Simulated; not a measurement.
# N4Sb4Hg2, BLYP: a self-consistent calculation at fixed positions

Program: an electronic-structure code (development build), plane waves with its own PAW datasets. The cell is a known structure type with other elements put in, then strained and with its atoms displaced. It was generated, and needn't be a real material.

## Input

Lengths are in Å, energies in eV and positions fractional. Keys for the starting density, mixing and convergence are left out.

```yaml
crystal:
  lattice:
    - [-0.006827, 0.042109, 6.140828]
    - [6.229941, -3.060321, 3.041724]
    - [6.243547, 3.073641, -3.055589]
  atoms:
    - { symbol: "N", position: [0.273588, 0.086605, 0.644444] }
    - { symbol: "N", position: [0.703962, 0.926546, 0.342341] }
    - { symbol: "N", position: [0.219065, 0.648585, 0.074409] }
    - { symbol: "N", position: [0.804221, 0.339414, 0.93575] }
    - { symbol: Sb, position: [0.280522, 0.833413, 0.39699] }
    - { symbol: Sb, position: [0.698196, 0.190543, 0.602234] }
    - { symbol: Sb, position: [0.218271, 0.402875, 0.833015] }
    - { symbol: Sb, position: [0.808002, 0.594504, 0.209869] }
    - { symbol: Hg, position: [0.221798, 0.527451, 0.488391] }
    - { symbol: Hg, position: [0.758027, 0.49251, 0.513524] }
kpoints:
  mp_grid: { grid: [4, 3, 3], shift: [0.5, 0.5, 0.5] }
magnetization:
  spin_polarized: false
scf:
  occupations: { method: fermi_dirac }
  lower_state_search: "off"
hamiltonian:
  pseudopotentials: { kind: paw }
  xc: blyp
basis:
  ecutwfc: 420
```

## Result

- Free energy: -55200.2094 eV per cell, -5520.0209 eV per atom (its zero depends on the PAW datasets)
- Energy extrapolated to zero smearing: -55200.0877 eV per cell
- Valence electrons: 120
- k-points at the start of the run: 18
- Spin: not polarised

Electrons near each atom are the smooth valence density's integral over a sphere (radii in Å: N 1.02, Sb 1.40, Hg 1.40). The spheres may overlap, only waves up to 11 Å⁻¹ are summed, and the values aren't ionic charges.

| Atom | Electrons |
|---|---|
| N 1 | 4.26 |
| N 2 | 4.27 |
| N 3 | 4.25 |
| N 4 | 4.25 |
| Sb 5 | 13.08 |
| Sb 6 | 13.10 |
| Sb 7 | 13.05 |
| Sb 8 | 13.36 |
| Hg 9 | 19.38 |
| Hg 10 | 19.30 |

Long-wave Fourier components of the smooth valence density, as its integral over the cell times exp(-iG·r), in electrons:

| h k l | d, Å | Re | Im |
|---|---|---|---|
| 0 1 1 | 6.237 | 42.9 | -3.46 |
| 0 0 1 | 5.539 | -41.6 | -1.58 |
| 0 1 0 | 5.530 | -40.7 | 0.65 |
| 1 0 -1 | 5.514 | -1.37 | -0.26 |
| 1 1 0 | 5.504 | -0.54 | 0.86 |
| 1 0 0 | 4.385 | 4.44 | -0.97 |
| 1 1 -1 | 4.324 | -0.26 | 0.43 |
| 1 -1 -1 | 3.587 | 27.1 | 4.00 |
| 1 1 1 | 3.587 | -20.4 | 3.82 |
| 1 0 -2 | 3.559 | -23.7 | -4.70 |
| 1 2 0 | 3.549 | 20.3 | -2.57 |
| 0 1 2 | 3.453 | -26.9 | -2.18 |
| 1 -1 -2 | 3.446 | -2.45 | 0.54 |
| 0 2 1 | 3.446 | -25.1 | 2.08 |

This state isn't known to be the ground state.
